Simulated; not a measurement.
# MnSr15S16, PBE: a self-consistent calculation at fixed positions

Program: an electronic-structure code (development build), plane waves with its own PAW datasets. The cell is a crystal's, with a point defect. It was generated, and needn't be a real material.

## Input

Lengths are in Å, energies in eV and positions fractional. Keys for the starting density, mixing and convergence are left out.

```yaml
crystal:
  lattice:
    - [-5.98212425, 5.98212425, 5.98212425]
    - [5.98212425, -5.98212425, 5.98212425]
    - [5.98212425, 5.98212425, -5.98212425]
  atoms:
    - { symbol: Mn, position: [0.0, 0.0, 0.0], spin: 3.0 }
    - { symbol: Sr, position: [0.0, 0.25, 0.75] }
    - { symbol: Sr, position: [0.0, 0.5, 0.5] }
    - { symbol: Sr, position: [0.0, 0.75, 0.25] }
    - { symbol: Sr, position: [0.25, 0.0, 0.75] }
    - { symbol: Sr, position: [0.25, 0.25, 0.5] }
    - { symbol: Sr, position: [0.25, 0.5, 0.25] }
    - { symbol: Sr, position: [0.25, 0.75, 0.0] }
    - { symbol: Sr, position: [0.5, 0.0, 0.5] }
    - { symbol: Sr, position: [0.5, 0.25, 0.25] }
    - { symbol: Sr, position: [0.5, 0.5, 0.0] }
    - { symbol: Sr, position: [0.5, 0.75, 0.75] }
    - { symbol: Sr, position: [0.75, 0.0, 0.25] }
    - { symbol: Sr, position: [0.75, 0.25, 0.0] }
    - { symbol: Sr, position: [0.75, 0.5, 0.75] }
    - { symbol: Sr, position: [0.75, 0.75, 0.5] }
    - { symbol: S, position: [0.5, 0.5, 0.5] }
    - { symbol: S, position: [0.5, 0.75, 0.25] }
    - { symbol: S, position: [0.5, 0.0, 0.0] }
    - { symbol: S, position: [0.5, 0.25, 0.75] }
    - { symbol: S, position: [0.75, 0.5, 0.25] }
    - { symbol: S, position: [0.743452964, 0.743452964, 0.0] }
    - { symbol: S, position: [0.743452964, 0.0, 0.743452964] }
    - { symbol: S, position: [0.75, 0.25, 0.5] }
    - { symbol: S, position: [0.0, 0.5, 0.0] }
    - { symbol: S, position: [0.0, 0.743452964, 0.743452964] }
    - { symbol: S, position: [0.0, 0.0, 0.5] }
    - { symbol: S, position: [0.0, 0.256547036, 0.256547036] }
    - { symbol: S, position: [0.25, 0.5, 0.75] }
    - { symbol: S, position: [0.25, 0.75, 0.5] }
    - { symbol: S, position: [0.256547036, 0.0, 0.256547036] }
    - { symbol: S, position: [0.256547036, 0.256547036, 0.0] }
kpoints:
  mp_grid: { grid: [2, 2, 2], shift: [0.5, 0.5, 0.5] }
magnetization:
  spin_polarized: true
scf:
  occupations: { method: fermi_dirac, width: 0.0209 }
hamiltonian:
  pseudopotentials: { kind: paw }
  xc: pbe
basis:
  ecutwfc: 420
total_charge: 2
```

## Result

- Free energy: -71570.9833 eV per cell, -2236.5932 eV per atom (its zero depends on the PAW datasets)
- Energy extrapolated to zero smearing: -71570.9662 eV per cell
- Valence electrons: 259
- k-points at the start of the run: 2
- Spin: collinear

Electrons near each atom are the smooth valence density's integral over a sphere (radii in Å: Mn 1.40, Sr 1.40, S 1.32). The spheres may overlap, only waves up to 11 Å⁻¹ are summed, and the values aren't ionic charges. The spin moments are the program's own, from other spheres that don't overlap.

| Atom | Electrons | Spin moment, μB |
|---|---|---|
| Mn 1 | 13.40 | 4.58 |
| Sr 2 | 8.03 | 0.00 |
| Sr 3 | 8.05 | 0.00 |
| Sr 4 | 8.03 | 0.00 |
| Sr 5 | 8.03 | 0.00 |
| Sr 6 | 8.03 | 0.00 |
| Sr 7 | 8.03 | 0.00 |
| Sr 8 | 8.03 | 0.00 |
| Sr 9 | 8.05 | 0.00 |
| Sr 10 | 8.03 | 0.00 |
| Sr 11 | 8.05 | 0.00 |
| Sr 12 | 8.03 | 0.00 |
| Sr 13 | 8.03 | 0.00 |
| Sr 14 | 8.03 | 0.00 |
| Sr 15 | 8.03 | 0.00 |
| Sr 16 | 8.03 | 0.00 |
| S 17 | 5.34 | -0.06 |
| S 18 | 5.34 | -0.06 |
| S 19 | 5.34 | -0.06 |
| S 20 | 5.34 | -0.06 |
| S 21 | 5.34 | -0.06 |
| S 22 | 5.29 | -0.06 |
| S 23 | 5.29 | -0.06 |
| S 24 | 5.34 | -0.06 |
| S 25 | 5.34 | -0.06 |
| S 26 | 5.29 | -0.06 |
| S 27 | 5.34 | -0.06 |
| S 28 | 5.29 | -0.06 |
| S 29 | 5.34 | -0.06 |
| S 30 | 5.34 | -0.06 |
| S 31 | 5.29 | -0.06 |
| S 32 | 5.29 | -0.06 |

Long-wave Fourier components of the smooth valence density, as its integral over the cell times exp(-iG·r), in electrons:

| h k l | d, Å | Re | Im |
|---|---|---|---|
| 0 0 1 | 8.460 | 4.32 | 0.00 |
| 0 1 0 | 8.460 | 4.32 | 0.00 |
| 0 1 -1 | 8.460 | 4.32 | 0.00 |
| 1 0 0 | 8.460 | 4.32 | 0.00 |
| 1 0 -1 | 8.460 | 4.32 | 0.00 |
| 1 -1 0 | 8.460 | 4.32 | 0.00 |
| 1 1 -1 | 5.982 | 5.40 | 0.00 |
| 1 -1 1 | 5.982 | 5.40 | 0.00 |
| 1 -1 -1 | 5.982 | 5.40 | 0.00 |
| 0 1 1 | 4.884 | 4.84 | 0.00 |
| 0 1 -2 | 4.884 | 4.84 | 0.00 |
| 1 0 1 | 4.884 | 4.84 | 0.00 |
| 1 0 -2 | 4.884 | 4.84 | 0.00 |
| 1 -2 0 | 4.884 | 4.84 | 0.00 |

This state isn't known to be the ground state.
